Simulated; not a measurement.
# O3PbTi, PBE0: a self-consistent calculation at fixed positions

Program: an electronic-structure code (development build), plane waves with its own PAW datasets. The cell is strained, with displaced atoms. It was generated, and needn't be a real material.

## Input

Lengths are in Å, energies in eV and positions fractional. Keys for the starting density, mixing and convergence are left out.

```yaml
crystal:
  lattice:
    - [3.97818698, 0.01105213, 0.03034687]
    - [0.01105213, 3.98311172, -0.02040973]
    - [0.03214177, -0.02161689, 4.16199225]
  atoms:
    - { symbol: O, position: [0.50595387, 0.99254836, 0.61628021] }
    - { symbol: O, position: [0.00540194, 0.53276322, 0.61274407] }
    - { symbol: O, position: [0.51796873, 0.4965719, 0.11539647] }
    - { symbol: Pb, position: [0.99044716, 0.00731919, 0.98729956] }
    - { symbol: Ti, position: [0.51012318, 0.47595952, 0.52423572], spin: 1.0 }
kpoints:
  mp_grid: { grid: [3, 3, 3], shift: [0, 0, 0] }
magnetization:
  spin_polarized: true
scf:
  occupations: { method: cold, width: 0.0873 }
hamiltonian:
  pseudopotentials: { kind: paw }
  xc: pbe0
basis:
  ecutwfc: 420
```

## Result

The hybrid ran on the mesh above. Its free energy and density were then corrected to a 5×5×4 mesh, by adding the change that a PBE run showed between the two meshes.

- Free energy: -16112.1887 eV per cell, -3222.4377 eV per atom (its zero depends on the PAW datasets)
- Valence electrons: 44
- k-points at the start of the run: 14
- Spin: collinear, with every site's spin moment under 0.01 μB

Electrons near each atom are the smooth valence density's integral over a sphere (radii in Å: O 0.95, Pb 1.40, Ti 1.40). The spheres may overlap, only waves up to 11 Å⁻¹ are summed, and the values aren't ionic charges.

| Atom | Electrons |
|---|---|
| O 1 | 5.72 |
| O 2 | 5.71 |
| O 3 | 5.76 |
| Pb 4 | 11.80 |
| Ti 5 | 11.92 |

Long-wave Fourier components of the smooth valence density, as the integral over the cell of the density times exp(-iG·r), in electrons:

| h k l | d, Å | Re | Im |
|---|---|---|---|
| 0 0 1 | 4.162 | -3.01 | 5.47 |
| 0 1 0 | 3.983 | -4.11 | -0.53 |
| 1 0 0 | 3.978 | -4.26 | 1.70 |
| 1 0 1 | 2.898 | 10.9 | 2.70 |
| 0 1 -1 | 2.892 | 11.2 | -2.82 |
| 0 1 1 | 2.863 | 9.90 | 2.34 |
| 1 0 -1 | 2.854 | 10.3 | -1.99 |
| 1 1 0 | 2.822 | 9.45 | 1.28 |
| 1 -1 0 | 2.807 | 9.17 | -1.67 |
| 1 -1 1 | 2.347 | 8.27 | -4.37 |
| 1 1 1 | 2.340 | 7.26 | -7.34 |
| 1 1 -1 | 2.332 | 8.95 | 4.67 |
| 1 -1 -1 | 2.308 | 8.04 | 7.60 |
| 0 0 2 | 2.081 | 10.5 | -10.3 |

This state isn't known to be the ground state. A hybrid can settle in a wrong state on a partly filled d or f shell, so these values are doubtful.
